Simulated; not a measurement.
# CrV3, a composed functional: a self-consistent calculation at fixed positions

Program: an electronic-structure code (development build), plane waves with its own PAW datasets. The cell is a known structure type with other elements put in, at an estimated volume. It was generated, and needn't be a real material.

## Input

Lengths are in Å, energies in eV and positions fractional. Keys for the starting density, mixing and convergence are left out.

```yaml
crystal:
  lattice:
    - [4.59377579, 0.0, 0.0]
    - [0.0, 4.59377579, 0.0]
    - [0.0, 0.0, 4.59377579]
  atoms:
    - { symbol: Cr, position: [0.0, 0.0, 0.0], spin: 2.1 }
    - { symbol: V, position: [0.5, 0.0, 0.5], spin: 1.4 }
    - { symbol: V, position: [0.0, 0.5, 0.5], spin: 1.4 }
    - { symbol: V, position: [0.5, 0.5, 0.0], spin: 1.4 }
  symmetry: { detect: false, time_reversal: true }
kpoints:
  mp_grid: { grid: [2, 2, 2], shift: [0, 0, 0] }
magnetization:
  spin_polarized: true
scf:
  occupations: { method: fermi_dirac }
hamiltonian:
  pseudopotentials: { kind: paw }
  xc:
    exchange: hjs_pbesol
    correlation: pbesol
    exx: { coeff: 0.292, omega: 0.159 }
basis:
  ecutwfc: 420
```

## Result

The hybrid ran on the mesh above. Its free energy and density were then corrected to a 4×4×4 mesh, by adding the change that a PBEsol run showed between the two meshes.

- Free energy: -12033.5129 eV per cell, -3008.3782 eV per atom (its zero depends on the PAW datasets)
- Valence electrons: 53
- k-points at the start of the run: 8
- Spin: collinear
- Total spin moment of the cell: about 1.8 μB

Electrons near each atom are the smooth valence density's integral over a sphere (radii in Å: Cr 1.40, V 1.40). The spheres may overlap, only waves up to 11 Å⁻¹ are summed, and the values aren't ionic charges. The spin moments are the program's own, from other spheres that don't overlap.

| Atom | Electrons | Spin moment, μB |
|---|---|---|
| Cr 1 | 12.84 | 4.31 |
| V 2 | 11.55 | -2.81 |
| V 3 | 11.55 | -2.81 |
| V 4 | 11.56 | 2.86 |

Long-wave Fourier components of the smooth valence density, as its integral over the cell times exp(-iG·r), in electrons:

| h k l | d, Å | Re | Im |
|---|---|---|---|
| 0 0 1 | 4.594 | 1.18 | 0.00 |
| 0 1 0 | 4.594 | 1.16 | 0.00 |
| 1 0 0 | 4.594 | 1.16 | 0.00 |
| 0 1 1 | 3.248 | 1.19 | 0.00 |
| 0 1 -1 | 3.248 | 1.19 | 0.00 |
| 1 0 1 | 3.248 | 1.19 | 0.00 |
| 1 0 -1 | 3.248 | 1.19 | 0.00 |
| 1 1 0 | 3.248 | 1.18 | 0.00 |
| 1 -1 0 | 3.248 | 1.18 | 0.00 |
| 1 1 1 | 2.652 | 31.1 | 0.00 |
| 1 1 -1 | 2.652 | 31.1 | 0.00 |
| 1 -1 1 | 2.652 | 31.1 | 0.00 |
| 1 -1 -1 | 2.652 | 31.1 | 0.00 |
| 0 0 2 | 2.297 | 27.5 | 0.00 |

This state isn't known to be the ground state.
